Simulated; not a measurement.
# NaScSe2, PBE: a self-consistent calculation at fixed positions

Program: an electronic-structure code (development build), plane waves with its own PAW datasets. The cell is a known structure type with other elements put in, then strained and with its atoms displaced. It was generated, and needn't be a real material.

## Input

Lengths are in Å, energies in eV and positions fractional. Keys for the starting density, mixing and convergence are left out.

```yaml
crystal:
  lattice:
    - [4.058446, -0.022514, -0.019473]
    - [-2.048721, 3.499711, -0.020197]
    - [-2.07037, 1.112576, 7.111354]
  atoms:
    - { symbol: Na, position: [0.918402, 0.869591, 0.980415] }
    - { symbol: Sc, position: [0.506129, 0.490977, 0.532746] }
    - { symbol: Se, position: [0.348555, 0.768921, 0.758211] }
    - { symbol: Se, position: [0.668927, 0.249446, 0.271492] }
kpoints:
  mp_grid: { grid: [5, 5, 3], shift: [0.0, 0.5, 0.0] }
magnetization:
  spin_polarized: false
scf:
  occupations: { method: fermi_dirac, width: 0.0319 }
  lower_state_search: "off"
hamiltonian:
  pseudopotentials: { kind: paw }
  xc: pbe
basis:
  ecutwfc: 420
```

## Result

- Free energy: -14565.4406 eV per cell, -3641.3601 eV per atom (its zero depends on the PAW datasets)
- Energy extrapolated to zero smearing: -14565.4406 eV per cell
- Valence electrons: 52
- k-points at the start of the run: 38
- Spin: not polarised

Electrons near each atom are the smooth valence density's integral over a sphere (radii in Å: Na 1.40, Sc 1.40, Se 1.40). The spheres may overlap, only waves up to 11 Å⁻¹ are summed, and the values aren't ionic charges.

| Atom | Electrons |
|---|---|
| Na 1 | 8.44 |
| Sc 2 | 9.30 |
| Se 3 | 15.14 |
| Se 4 | 14.96 |

Long-wave Fourier components of the smooth valence density, as its integral over the cell times exp(-iG·r), in electrons:

| h k l | d, Å | Re | Im |
|---|---|---|---|
| 0 0 1 | 7.111 | -2.40 | 3.03 |
| 0 0 2 | 3.555 | -10.4 | 3.40 |
| 1 -1 -1 | 3.478 | 11.9 | -2.47 |
| 0 1 0 | 3.452 | -0.68 | 4.69 |
| 1 0 0 | 3.436 | -13.5 | 4.38 |
| 1 -1 0 | 3.347 | -7.17 | -2.77 |
| 1 0 -1 | 3.334 | -6.06 | 3.06 |
| 0 1 1 | 3.298 | -12.2 | 8.11 |
| 0 1 -1 | 2.942 | 32.4 | 6.59 |
| 1 -1 -2 | 2.940 | 28.9 | 1.75 |
| 1 0 1 | 2.898 | 29.5 | -0.37 |
| 1 0 -2 | 2.725 | 13.0 | 1.23 |
| 1 -1 1 | 2.718 | -8.24 | 1.34 |
| 0 1 2 | 2.678 | -1.78 | 7.37 |

This state isn't known to be the ground state.
